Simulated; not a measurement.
# Pt3In2Sr4, r2SCAN: a self-consistent calculation at fixed positions

Program: an electronic-structure code (development build), plane waves with its own PAW datasets. The cell is a crystal's, with a point defect. It was generated, and needn't be a real material.

## Input

Lengths are in Å, energies in eV and positions fractional. Keys for the starting density, mixing and convergence are left out.

```yaml
crystal:
  lattice:
    - [5.381015, 3.054768, 0.08448]
    - [5.274911, -2.872885, -0.067167]
    - [1.949599, -0.171166, -7.976496]
  atoms:
    - { symbol: Pt, position: [0.300912, 0.988448, 0.985648] }
    - { symbol: Pt, position: [0.719507, 0.003969, 0.015155] }
    - { symbol: Pt, position: [0.007623, 0.263997, 0.522449] }
    - { symbol: In, position: [0.168284, 0.853678, 0.75844] }
    - { symbol: In, position: [0.868635, 0.133418, 0.256087] }
    - { symbol: Sr, position: [0.524385, 0.198262, 0.632288] }
    - { symbol: Sr, position: [0.798049, 0.493164, 0.851565] }
    - { symbol: Sr, position: [0.50798, 0.784246, 0.354138] }
    - { symbol: Sr, position: [0.205832, 0.487049, 0.157916] }
kpoints:
  mp_grid: { grid: [4, 4, 3], shift: [0.0, 0.5, 0.5] }
magnetization:
  spin_polarized: false
scf:
  occupations: { method: fermi_dirac }
  lower_state_search: "off"
hamiltonian:
  pseudopotentials: { kind: paw }
  xc: r2scan
basis:
  ecutwfc: 500
```

## Result

- Free energy: -63061.1934 eV per cell, -7006.7993 eV per atom (its zero depends on the PAW datasets)
- Energy extrapolated to zero smearing: -63061.1202 eV per cell
- Valence electrons: 120
- k-points at the start of the run: 24
- Spin: not polarised

Electrons near each atom are the smooth valence density's integral over a sphere (radii in Å: Pt 1.40, In 1.40, Sr 1.40). The spheres may overlap, only waves up to 11 Å⁻¹ are summed, and the values aren't ionic charges.

| Atom | Electrons |
|---|---|
| Pt 1 | 17.01 |
| Pt 2 | 16.98 |
| Pt 3 | 17.02 |
| In 4 | 11.62 |
| In 5 | 11.51 |
| Sr 6 | 8.04 |
| Sr 7 | 8.07 |
| Sr 8 | 8.05 |
| Sr 9 | 8.04 |

Long-wave Fourier components of the smooth valence density, as its integral over the cell times exp(-iG·r), in electrons:

| h k l | d, Å | Re | Im |
|---|---|---|---|
| 0 0 1 | 7.972 | 15.8 | 1.50 |
| 1 0 0 | 5.243 | 9.71 | -0.24 |
| 1 1 0 | 5.173 | 5.20 | -16.5 |
| 0 1 0 | 5.039 | 31.6 | -14.4 |
| 1 1 1 | 4.903 | 2.13 | 14.5 |
| 0 1 1 | 4.603 | 16.3 | 15.3 |
| 1 0 1 | 4.539 | -3.15 | 0.29 |
| 1 0 -1 | 4.237 | -18.4 | -0.67 |
| 0 0 2 | 3.986 | 14.5 | -2.14 |
| 0 1 -1 | 3.983 | 22.8 | 14.8 |
| 1 1 -1 | 3.934 | -9.86 | 11.9 |
| 1 1 2 | 3.597 | -0.56 | -8.35 |
| 0 1 2 | 3.400 | 1.40 | -11.7 |
| 1 0 2 | 3.294 | -7.51 | -1.11 |

This state isn't known to be the ground state.
